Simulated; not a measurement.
# BiNCa3, PBEsol: a self-consistent calculation at fixed positions

Program: an electronic-structure code (development build), plane waves with its own PAW datasets. The cell is a known structure type with other elements put in, at an estimated volume. It was generated, and needn't be a real material.

## Input

Lengths are in Å, energies in eV and positions fractional. Keys for the starting density, mixing and convergence are left out.

```yaml
crystal:
  lattice:
    - [5.003021, 0.0, 0.0]
    - [0.0, 5.003021, 0.0]
    - [0.0, 0.0, 5.003021]
  atoms:
    - { symbol: Bi, position: [0.5, 0.5, 0.5] }
    - { symbol: "N", position: [0.0, 0.0, 0.0] }
    - { symbol: Ca, position: [0.0, 0.5, 0.5] }
    - { symbol: Ca, position: [0.5, 0.0, 0.5] }
    - { symbol: Ca, position: [0.5, 0.5, 0.0] }
kpoints:
  mp_grid: { grid: [4, 4, 4], shift: [0.0, 0.0, 0.0] }
magnetization:
  spin_polarized: false
scf:
  occupations: { method: fermi_dirac, width: 0.0805 }
  lower_state_search: "off"
hamiltonian:
  pseudopotentials: { kind: paw }
  xc: pbesol
basis:
  ecutwfc: 420
```

## Result

- Free energy: -17994.2244 eV per cell, -3598.8449 eV per atom (its zero depends on the PAW datasets)
- Energy extrapolated to zero smearing: -17994.2206 eV per cell
- Valence electrons: 50
- k-points at the start of the run: 10
- Spin: not polarised

Electrons near each atom are the smooth valence density's integral over a sphere (radii in Å: Bi 1.40, N 1.02, Ca 1.40). The spheres may overlap, only waves up to 11 Å⁻¹ are summed, and the values aren't ionic charges.

| Atom | Electrons |
|---|---|
| Bi 1 | 13.85 |
| N 2 | 4.23 |
| Ca 3 | 8.83 |
| Ca 4 | 8.83 |
| Ca 5 | 8.83 |

Long-wave Fourier components of the smooth valence density, as its integral over the cell times exp(-iG·r), in electrons:

| h k l | d, Å | Re | Im |
|---|---|---|---|
| 0 0 1 | 5.003 | -15.0 | 0.00 |
| 0 1 0 | 5.003 | -15.0 | 0.00 |
| 1 0 0 | 5.003 | -15.0 | 0.00 |
| 0 1 1 | 3.538 | 7.04 | 0.00 |
| 0 1 -1 | 3.538 | 7.04 | 0.00 |
| 1 0 1 | 3.538 | 7.04 | 0.00 |
| 1 0 -1 | 3.538 | 7.04 | 0.00 |
| 1 1 0 | 3.538 | 7.04 | 0.00 |
| 1 -1 0 | 3.538 | 7.04 | 0.00 |
| 1 1 1 | 2.889 | 11.9 | 0.00 |
| 1 1 -1 | 2.889 | 11.9 | 0.00 |
| 1 -1 1 | 2.889 | 11.9 | 0.00 |
| 1 -1 -1 | 2.889 | 11.9 | 0.00 |
| 0 0 2 | 2.502 | 23.1 | 0.00 |

This state isn't known to be the ground state.
